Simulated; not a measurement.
# Be8ScCr4, a composed functional: a self-consistent calculation at fixed positions

Program: an electronic-structure code (development build), plane waves with its own PAW datasets. The cell is a known structure type with other elements put in, at an estimated volume. It was generated, and needn't be a real material.

## Input

Lengths are in Å, energies in eV and positions fractional. Keys for the starting density, mixing and convergence are left out.

```yaml
crystal:
  lattice:
    - [0.0, 0.0, 4.5607]
    - [3.977214, -3.977214, 2.28035]
    - [3.977214, 3.977214, -2.28035]
  atoms:
    - { symbol: Be, position: [0.0, 0.3435, 0.3435] }
    - { symbol: Be, position: [0.3435, 0.6565, 0.3435] }
    - { symbol: Be, position: [0.0, 0.6565, 0.6565] }
    - { symbol: Be, position: [0.6565, 0.3435, 0.6565] }
    - { symbol: Sc, position: [0.0, 0.0, 0.0] }
    - { symbol: Be, position: [0.5, 0.784, 0.784] }
    - { symbol: Be, position: [0.284, 0.216, 0.784] }
    - { symbol: Be, position: [0.5, 0.216, 0.216] }
    - { symbol: Be, position: [0.716, 0.784, 0.216] }
    - { symbol: Cr, position: [0.5, 0.0, 0.5] }
    - { symbol: Cr, position: [0.5, 0.5, 0.0] }
    - { symbol: Cr, position: [0.0, 0.0, 0.5] }
    - { symbol: Cr, position: [0.0, 0.5, 0.0] }
kpoints:
  mp_grid: { grid: [5, 3, 3], shift: [0.5, 0.5, 0.5] }
magnetization:
  spin_polarized: false
scf:
  occupations: { method: fermi_dirac, width: 0.0908 }
  lower_state_search: "off"
hamiltonian:
  pseudopotentials: { kind: paw }
  xc: { exchange: { pbe: 0.89, slater: 0.11 }, correlation: vwn5 }
basis:
  ecutwfc: 420
```

## Result

- Free energy: -16485.2967 eV per cell, -1268.0997 eV per atom (its zero depends on the PAW datasets)
- Energy extrapolated to zero smearing: -16485.1465 eV per cell
- Valence electrons: 83
- k-points at the start of the run: 16
- Spin: not polarised

Electrons near each atom are the smooth valence density's integral over a sphere (radii in Å: Be 1.31, Sc 1.40, Cr 1.40). The spheres may overlap, only waves up to 11 Å⁻¹ are summed, and the values aren't ionic charges.

| Atom | Electrons |
|---|---|
| Be 1 | 1.98 |
| Be 2 | 1.99 |
| Be 3 | 1.98 |
| Be 4 | 1.99 |
| Sc 5 | 9.64 |
| Be 6 | 2.28 |
| Be 7 | 2.28 |
| Be 8 | 2.28 |
| Be 9 | 2.28 |
| Cr 10 | 14.00 |
| Cr 11 | 14.00 |
| Cr 12 | 14.00 |
| Cr 13 | 14.00 |

Long-wave Fourier components of the smooth valence density, as its integral over the cell times exp(-iG·r), in electrons:

| h k l | d, Å | Re | Im |
|---|---|---|---|
| 0 0 1 | 5.625 | 7.26 | 0.00 |
| 0 1 0 | 5.625 | 7.26 | 0.00 |
| 0 1 1 | 3.977 | -35.1 | 0.00 |
| 0 1 -1 | 3.977 | -35.1 | 0.00 |
| 1 0 0 | 3.957 | 6.14 | 0.00 |
| 1 0 -1 | 3.957 | 6.14 | 0.00 |
| 1 1 0 | 3.957 | 6.14 | 0.00 |
| 1 1 -1 | 3.957 | 6.14 | 0.00 |
| 0 0 2 | 2.812 | 39.1 | 0.00 |
| 0 2 0 | 2.812 | 39.1 | 0.00 |
| 1 2 0 | 2.805 | 5.83 | 0.00 |
| 1 0 1 | 2.805 | 5.83 | 0.00 |
| 1 0 -2 | 2.805 | 5.83 | 0.00 |
| 1 1 1 | 2.805 | 5.83 | 0.00 |

This state isn't known to be the ground state.
